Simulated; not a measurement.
# Nd2O2Cl2, PBE: a self-consistent calculation at fixed positions

Program: an electronic-structure code (development build), plane waves with its own PAW datasets. The cell is a known structure type with other elements put in, then strained and with its atoms displaced. It was generated, and needn't be a real material.

## Input

Lengths are in Å, energies in eV and positions fractional. Keys for the starting density, mixing and convergence are left out.

```yaml
crystal:
  lattice:
    - [3.95723, -0.007337, -0.007922]
    - [-0.007337, 3.961782, 0.006145]
    - [-0.015026, 0.011656, 7.465701]
  atoms:
    - { symbol: Nd, position: [0.998487, 0.492675, 0.15952] }
    - { symbol: Nd, position: [0.483151, 0.994238, 0.842156] }
    - { symbol: O, position: [0.973223, 0.985292, 0.987825] }
    - { symbol: O, position: [0.49127, 0.503122, 0.998064] }
    - { symbol: Cl, position: [0.004424, 0.489898, 0.636695] }
    - { symbol: Cl, position: [0.481496, 0.00643, 0.358965] }
kpoints:
  mp_grid: { grid: [5, 5, 3], shift: [0.0, 0.0, 0.0] }
magnetization:
  spin_polarized: false
scf:
  occupations: { method: fermi_dirac }
  lower_state_search: "off"
hamiltonian:
  pseudopotentials: { kind: paw }
  xc: pbe
basis:
  ecutwfc: 420
```

## Result

- Free energy: -17965.4237 eV per cell, -2994.2373 eV per atom (its zero depends on the PAW datasets)
- Energy extrapolated to zero smearing: -17964.8209 eV per cell
- Valence electrons: 54
- k-points at the start of the run: 38
- Spin: not polarised

Electrons near each atom are the smooth valence density's integral over a sphere (radii in Å: Nd 1.40, O 0.95, Cl 1.28). The spheres may overlap, only waves up to 11 Å⁻¹ are summed, and the values aren't ionic charges.

| Atom | Electrons |
|---|---|
| Nd 1 | 11.55 |
| Nd 2 | 11.62 |
| O 3 | 5.72 |
| O 4 | 5.72 |
| Cl 5 | 6.21 |
| Cl 6 | 6.21 |

Long-wave Fourier components of the smooth valence density, as its integral over the cell times exp(-iG·r), in electrons:

| h k l | d, Å | Re | Im |
|---|---|---|---|
| 0 0 1 | 7.466 | 16.5 | 0.35 |
| 0 1 0 | 3.962 | -0.02 | -0.01 |
| 1 0 0 | 3.957 | 0.02 | -0.95 |
| 0 0 2 | 3.733 | 1.83 | 0.92 |
| 0 1 1 | 3.504 | -0.37 | 7.57 |
| 1 0 -1 | 3.502 | -0.63 | 6.65 |
| 0 1 -1 | 3.495 | 0.63 | -5.95 |
| 1 0 1 | 3.491 | 0.16 | -5.56 |
| 1 -1 0 | 2.805 | -9.64 | 0.25 |
| 1 1 0 | 2.795 | -9.67 | -0.26 |
| 0 1 2 | 2.721 | -0.69 | 17.6 |
| 1 0 -2 | 2.721 | -0.83 | 16.7 |
| 0 1 -2 | 2.713 | 0.44 | -16.4 |
| 1 0 2 | 2.710 | 0.70 | -15.1 |

This state isn't known to be the ground state.
